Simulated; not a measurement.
# O2AgCu, revPBE: a self-consistent calculation at fixed positions

Program: an electronic-structure code (development build), plane waves with its own PAW datasets. The cell matches entry 1509289 of the Crystallography Open Database, at 0.966 times its volume per atom.

## Input

Lengths are in Å, energies in eV and positions fractional. Keys for the starting density, mixing and convergence are left out.

```yaml
crystal:
  lattice:
    - [3.00330881, 1.38845444, 0.0]
    - [3.00330881, -1.38845444, 0.0]
    - [1.79293918, 0.0, -5.52235904]
  atoms:
    - { symbol: O, position: [0.1457, 0.1457, 0.301] }
    - { symbol: O, position: [0.8543, 0.8543, 0.699] }
    - { symbol: Ag, position: [0.0, 0.0, 0.0] }
    - { symbol: Cu, position: [0.5, 0.5, 0.5] }
kpoints:
  mp_grid: { grid: [7, 7, 3], shift: [0.0, 0.0, 0.0] }
magnetization:
  spin_polarized: false
scf:
  occupations: { method: tetrahedron }
  lower_state_search: "off"
hamiltonian:
  pseudopotentials: { kind: paw }
  xc: revpbe
basis:
  ecutwfc: 420
```

## Result

- Free energy: -15358.7421 eV per cell, -3839.6855 eV per atom (its zero depends on the PAW datasets)
- Valence electrons: 50
- k-points at the start of the run: 44
- Spin: not polarised

Electrons near each atom are the smooth valence density's integral over a sphere (radii in Å: O 0.95, Ag 1.40, Cu 1.40). The spheres may overlap, only waves up to 11 Å⁻¹ are summed, and the values aren't ionic charges.

| Atom | Electrons |
|---|---|
| O 1 | 5.63 |
| O 2 | 5.63 |
| Ag 3 | 18.06 |
| Cu 4 | 19.74 |

Long-wave Fourier components of the smooth valence density, as its integral over the cell times exp(-iG·r), in electrons:

| h k l | d, Å | Re | Im |
|---|---|---|---|
| 0 0 1 | 5.522 | -4.12 | 0.00 |
| 1 1 1 | 2.934 | -9.02 | 0.00 |
| 1 1 0 | 2.857 | 24.0 | 0.00 |
| 0 0 2 | 2.761 | 19.0 | 0.00 |
| 0 1 0 | 2.498 | 2.34 | 0.00 |
| 1 0 0 | 2.498 | 2.34 | 0.00 |
| 0 1 1 | 2.401 | 16.3 | 0.00 |
| 1 0 1 | 2.401 | 16.3 | 0.00 |
| 1 1 2 | 2.388 | 29.0 | 0.00 |
| 1 1 -1 | 2.268 | 4.37 | 0.00 |
| 0 1 -1 | 2.168 | 25.1 | 0.00 |
| 1 0 -1 | 2.168 | 25.1 | 0.00 |
| 0 1 2 | 1.991 | -3.00 | 0.00 |
| 1 0 2 | 1.991 | -3.00 | 0.00 |

This state isn't known to be the ground state.
